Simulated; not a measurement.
# BeAuCa3, a composed functional: a self-consistent calculation at fixed positions

Program: an electronic-structure code (development build), plane waves with its own PAW datasets. The cell is a known structure type with other elements put in, at an estimated volume. It was generated, and needn't be a real material.

## Input

Lengths are in Å, energies in eV and positions fractional. Keys for the starting density, mixing and convergence are left out.

```yaml
crystal:
  lattice:
    - [4.872425, 0.0, 0.0]
    - [0.0, 4.872425, 0.0]
    - [0.0, 0.0, 4.872425]
  atoms:
    - { symbol: Be, position: [0.5, 0.5, 0.5] }
    - { symbol: Au, position: [0.0, 0.0, 0.0] }
    - { symbol: Ca, position: [0.0, 0.5, 0.5] }
    - { symbol: Ca, position: [0.5, 0.0, 0.5] }
    - { symbol: Ca, position: [0.5, 0.5, 0.0] }
kpoints:
  mp_grid: { grid: [4, 4, 4], shift: [0.5, 0.5, 0.5] }
magnetization:
  spin_polarized: false
scf:
  occupations: { method: cold, width: 0.068 }
  lower_state_search: "off"
hamiltonian:
  pseudopotentials: { kind: paw }
  xc: { exchange: r2scan, correlation: pbesol }
basis:
  ecutwfc: 500
```

## Result

- Free energy: -18743.7327 eV per cell, -3748.7465 eV per atom (its zero depends on the PAW datasets)
- Energy extrapolated to zero smearing: -18743.7336 eV per cell
- Valence electrons: 51
- k-points at the start of the run: 4
- Spin: not polarised

Electrons near each atom are the smooth valence density's integral over a sphere (radii in Å: Be 1.31, Au 1.40, Ca 1.40). The spheres may overlap, only waves up to 11 Å⁻¹ are summed, and the values aren't ionic charges.

| Atom | Electrons |
|---|---|
| Be 1 | 2.26 |
| Au 2 | 17.78 |
| Ca 3 | 8.61 |
| Ca 4 | 8.61 |
| Ca 5 | 8.61 |

Long-wave Fourier components of the smooth valence density, as its integral over the cell times exp(-iG·r), in electrons:

| h k l | d, Å | Re | Im |
|---|---|---|---|
| 0 0 1 | 4.872 | 6.58 | 0.00 |
| 0 1 0 | 4.872 | 6.58 | 0.00 |
| 1 0 0 | 4.872 | 6.58 | 0.00 |
| 0 1 1 | 3.445 | 7.95 | 0.00 |
| 0 1 -1 | 3.445 | 7.95 | 0.00 |
| 1 0 1 | 3.445 | 7.95 | 0.00 |
| 1 0 -1 | 3.445 | 7.95 | 0.00 |
| 1 1 0 | 3.445 | 7.95 | 0.00 |
| 1 -1 0 | 3.445 | 7.95 | 0.00 |
| 1 1 1 | 2.813 | 26.4 | 0.00 |
| 1 1 -1 | 2.813 | 26.4 | 0.00 |
| 1 -1 1 | 2.813 | 26.4 | 0.00 |
| 1 -1 -1 | 2.813 | 26.4 | 0.00 |
| 0 0 2 | 2.436 | 23.5 | 0.00 |

This state isn't known to be the ground state.
